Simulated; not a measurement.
# CaB5, PBE: a self-consistent calculation at fixed positions

Program: an electronic-structure code (development build), plane waves with its own PAW datasets. The cell is a crystal's, with a point defect. It was generated, and needn't be a real material.

## Input

Lengths are in Å, energies in eV and positions fractional. Keys for the starting density, mixing and convergence are left out.

```yaml
crystal:
  lattice:
    - [3.989989, -0.016177, -0.00573]
    - [-0.016177, 4.086937, -0.005918]
    - [-0.00573, -0.005918, 3.965949]
  atoms:
    - { symbol: Ca, position: [0.574136, 0.504188, 0.515148] }
    - { symbol: B, position: [0.994855, 0.013929, 0.685765] }
    - { symbol: B, position: [0.280576, 0.024635, 0.018298] }
    - { symbol: B, position: [0.672266, 0.970283, 0.95676] }
    - { symbol: B, position: [0.000268, 0.30093, 0.000392] }
    - { symbol: B, position: [0.025562, 0.701261, 0.020139] }
kpoints:
  mp_grid: { grid: [5, 5, 5], shift: [0.5, 0.0, 0.5] }
magnetization:
  spin_polarized: false
scf:
  occupations: { method: gaussian, width: 0.0763 }
  lower_state_search: "off"
hamiltonian:
  pseudopotentials: { kind: paw }
  xc: pbe
basis:
  ecutwfc: 420
```

## Result

- Free energy: -2594.9892 eV per cell, -432.4982 eV per atom (its zero depends on the PAW datasets)
- Energy extrapolated to zero smearing: -2594.9851 eV per cell
- Valence electrons: 25
- k-points at the start of the run: 63
- Spin: not polarised

Electrons near each atom are the smooth valence density's integral over a sphere (radii in Å: Ca 1.40, B 1.15). The spheres may overlap, only waves up to 11 Å⁻¹ are summed, and the values aren't ionic charges.

| Atom | Electrons |
|---|---|
| Ca 1 | 8.52 |
| B 2 | 3.19 |
| B 3 | 3.65 |
| B 4 | 3.36 |
| B 5 | 3.48 |
| B 6 | 3.34 |

Long-wave Fourier components of the smooth valence density, as its integral over the cell times exp(-iG·r), in electrons:

| h k l | d, Å | Re | Im |
|---|---|---|---|
| 0 1 0 | 4.087 | -2.31 | 0.07 |
| 1 0 0 | 3.990 | -1.62 | 2.64 |
| 0 0 1 | 3.966 | 0.20 | 2.51 |
| 1 -1 0 | 2.866 | 4.63 | -2.14 |
| 0 1 -1 | 2.850 | 6.39 | -1.02 |
| 1 1 0 | 2.844 | 3.95 | -2.79 |
| 0 1 1 | 2.842 | 6.72 | 0.82 |
| 1 0 -1 | 2.817 | 6.76 | -3.29 |
| 1 0 1 | 2.809 | 5.13 | -2.42 |
| 1 -1 -1 | 2.323 | -4.84 | 0.71 |
| 1 -1 1 | 2.323 | -5.53 | 2.77 |
| 1 1 -1 | 2.316 | -5.45 | 0.84 |
| 1 1 1 | 2.306 | -5.29 | 2.83 |
| 0 2 0 | 2.043 | 4.40 | -0.23 |

This state isn't known to be the ground state.
